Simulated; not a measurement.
# La2Fe2As2O2, PBE +U: a self-consistent calculation at fixed positions

Program: an electronic-structure code (development build), plane waves with its own PAW datasets. The cell matches entry 4107570 of the Crystallography Open Database, at 1.007 times its volume per atom.

## Input

Lengths are in Å, energies in eV and positions fractional. Keys for the starting density, mixing and convergence are left out.

```yaml
crystal:
  lattice:
    - [4.04520054, 0.0, 0.0]
    - [0.0, 4.04520054, 0.0]
    - [0.0, 0.0, 8.76228052]
  atoms:
    - { symbol: La, position: [0.25, 0.25, 0.14154] }
    - { symbol: La, position: [0.75, 0.75, 0.85846] }
    - { symbol: Fe, position: [0.75, 0.25, 0.5] }
    - { symbol: Fe, position: [0.25, 0.75, 0.5] }
    - { symbol: As, position: [0.25, 0.25, 0.6512] }
    - { symbol: As, position: [0.75, 0.75, 0.3488] }
    - { symbol: O, position: [0.75, 0.25, 0.0] }
    - { symbol: O, position: [0.25, 0.75, 0.0] }
kpoints:
  mp_grid: { grid: [5, 5, 2], shift: [0.5, 0.5, 0.0] }
magnetization:
  spin_polarized: true
scf:
  occupations: { method: fermi_dirac }
hamiltonian:
  pseudopotentials: { kind: paw }
  xc: pbe
  hubbard: { projectors: atomic, sites: [{ species: Fe, l: d, u_eff: 5.77 }] }
basis:
  ecutwfc: 420
```

## Result

- Free energy: -32311.8640 eV per cell, -4038.9830 eV per atom (its zero depends on the PAW datasets)
- Energy extrapolated to zero smearing: -32311.8270 eV per cell
- Valence electrons: 96
- k-points at the start of the run: 26 (the crystal's symmetry wasn't imposed)
- Spin: collinear
- Total spin moment of the cell: about 0.0 μB

Electrons near each atom are the smooth valence density's integral over a sphere (radii in Å: La 1.40, Fe 1.40, As 1.40, O 0.95). The spheres may overlap, only waves up to 11 Å⁻¹ are summed, and the values aren't ionic charges. The spin moments are the program's own, from other spheres that don't overlap.

| Atom | Electrons | Spin moment, μB |
|---|---|---|
| La 1 | 8.31 | 0.00 |
| La 2 | 8.31 | 0.00 |
| Fe 3 | 15.66 | -2.77 |
| Fe 4 | 15.66 | 2.77 |
| As 5 | 14.35 | 0.01 |
| As 6 | 14.35 | -0.01 |
| O 7 | 5.71 | 0.00 |
| O 8 | 5.71 | 0.00 |

Long-wave Fourier components of the smooth valence density, as its integral over the cell times exp(-iG·r), in electrons:

| h k l | d, Å | Re | Im |
|---|---|---|---|
| 0 0 1 | 8.762 | -23.3 | 0.00 |
| 0 0 2 | 4.381 | 27.0 | 0.00 |
| 1 0 0 | 4.045 | 0.02 | 0.00 |
| 0 1 1 | 3.673 | 10.1 | 0.00 |
| 0 1 -1 | 3.673 | -10.1 | 0.00 |
| 1 0 1 | 3.673 | 9.96 | 0.00 |
| 1 0 -1 | 3.673 | -10.1 | 0.00 |
| 0 1 2 | 2.972 | -26.8 | 0.00 |
| 0 1 -2 | 2.972 | 26.8 | 0.00 |
| 1 0 2 | 2.972 | -26.6 | 0.00 |
| 1 0 -2 | 2.972 | 26.8 | 0.00 |
| 0 0 3 | 2.921 | -1.42 | 0.00 |
| 1 1 0 | 2.860 | 4.06 | 0.00 |
| 1 -1 0 | 2.860 | -4.06 | 0.00 |

This state isn't known to be the ground state.
